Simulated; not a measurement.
# GaNb4S8, a composed functional: a self-consistent calculation at fixed positions

Program: an electronic-structure code (development build), plane waves with its own PAW datasets. The cell is strained, with displaced atoms. It was generated, and needn't be a real material.

## Input

Lengths are in Å, energies in eV and positions fractional. Keys for the starting density, mixing and convergence are left out.

```yaml
crystal:
  lattice:
    - [-0.029602, 4.970952, 5.017094]
    - [4.983657, -0.003306, 4.990799]
    - [5.015249, 4.97625, -0.034899]
  atoms:
    - { symbol: Ga, position: [0.006446, 0.001761, 0.00409] }
    - { symbol: Nb, position: [0.611616, 0.590975, 0.599446] }
    - { symbol: Nb, position: [0.171493, 0.599256, 0.59128] }
    - { symbol: Nb, position: [0.601273, 0.603432, 0.190989] }
    - { symbol: Nb, position: [0.611612, 0.178314, 0.599817] }
    - { symbol: S, position: [0.357104, 0.361792, 0.367554] }
    - { symbol: S, position: [0.902321, 0.365965, 0.353535] }
    - { symbol: S, position: [0.365505, 0.389484, 0.886711] }
    - { symbol: S, position: [0.378098, 0.886398, 0.37549] }
    - { symbol: S, position: [0.871508, 0.859806, 0.860452] }
    - { symbol: S, position: [0.405446, 0.88741, 0.847881] }
    - { symbol: S, position: [0.864477, 0.871119, 0.396886] }
    - { symbol: S, position: [0.870286, 0.403608, 0.867305] }
kpoints:
  mp_grid: { grid: [3, 3, 3], shift: [0.5, 0.0, 0.0] }
magnetization:
  spin_polarized: false
scf:
  occupations: { method: fermi_dirac, width: 0.0148 }
  lower_state_search: "off"
hamiltonian:
  pseudopotentials: { kind: paw }
  xc:
    exchange: { pbe: { weight: 1.0, kappa: 0.729, mu: 0.1265 } }
    correlation: pbe
basis:
  ecutwfc: 420
```

## Result

- Free energy: -28770.8382 eV per cell, -2213.1414 eV per atom (its zero depends on the PAW datasets)
- Energy extrapolated to zero smearing: -28770.8347 eV per cell
- Valence electrons: 113
- k-points at the start of the run: 14
- Spin: not polarised

Electrons near each atom are the smooth valence density's integral over a sphere (radii in Å: Ga 1.40, Nb 1.40, S 1.32). The spheres may overlap, only waves up to 11 Å⁻¹ are summed, and the values aren't ionic charges.

| Atom | Electrons |
|---|---|
| Ga 1 | 12.18 |
| Nb 2 | 11.61 |
| Nb 3 | 11.49 |
| Nb 4 | 11.52 |
| Nb 5 | 11.48 |
| S 6 | 5.48 |
| S 7 | 5.52 |
| S 8 | 5.48 |
| S 9 | 5.52 |
| S 10 | 5.35 |
| S 11 | 5.39 |
| S 12 | 5.44 |
| S 13 | 5.42 |

Long-wave Fourier components of the smooth valence density, as the integral over the cell of the density times exp(-iG·r), in electrons:

| h k l | d, Å | Re | Im |
|---|---|---|---|
| 0 0 1 | 5.805 | -11.6 | 8.61 |
| 1 0 0 | 5.797 | -8.32 | 10.1 |
| 0 1 0 | 5.757 | -10.3 | 8.96 |
| 1 1 1 | 5.752 | -8.88 | -12.1 |
| 1 1 0 | 5.021 | 16.2 | -0.05 |
| 0 1 1 | 5.014 | 18.2 | 0.45 |
| 1 0 1 | 4.975 | 17.2 | -0.60 |
| 1 0 -1 | 3.570 | 12.4 | -0.84 |
| 0 1 -1 | 3.537 | 11.9 | -0.68 |
| 1 1 2 | 3.532 | 12.2 | 0.86 |
| 2 1 1 | 3.531 | 11.3 | -4.70 |
| 1 -1 0 | 3.531 | 11.2 | -0.22 |
| 1 2 1 | 3.526 | 12.2 | -2.20 |
| 1 1 -1 | 3.037 | 16.0 | -9.02 |

This state isn't known to be the ground state.
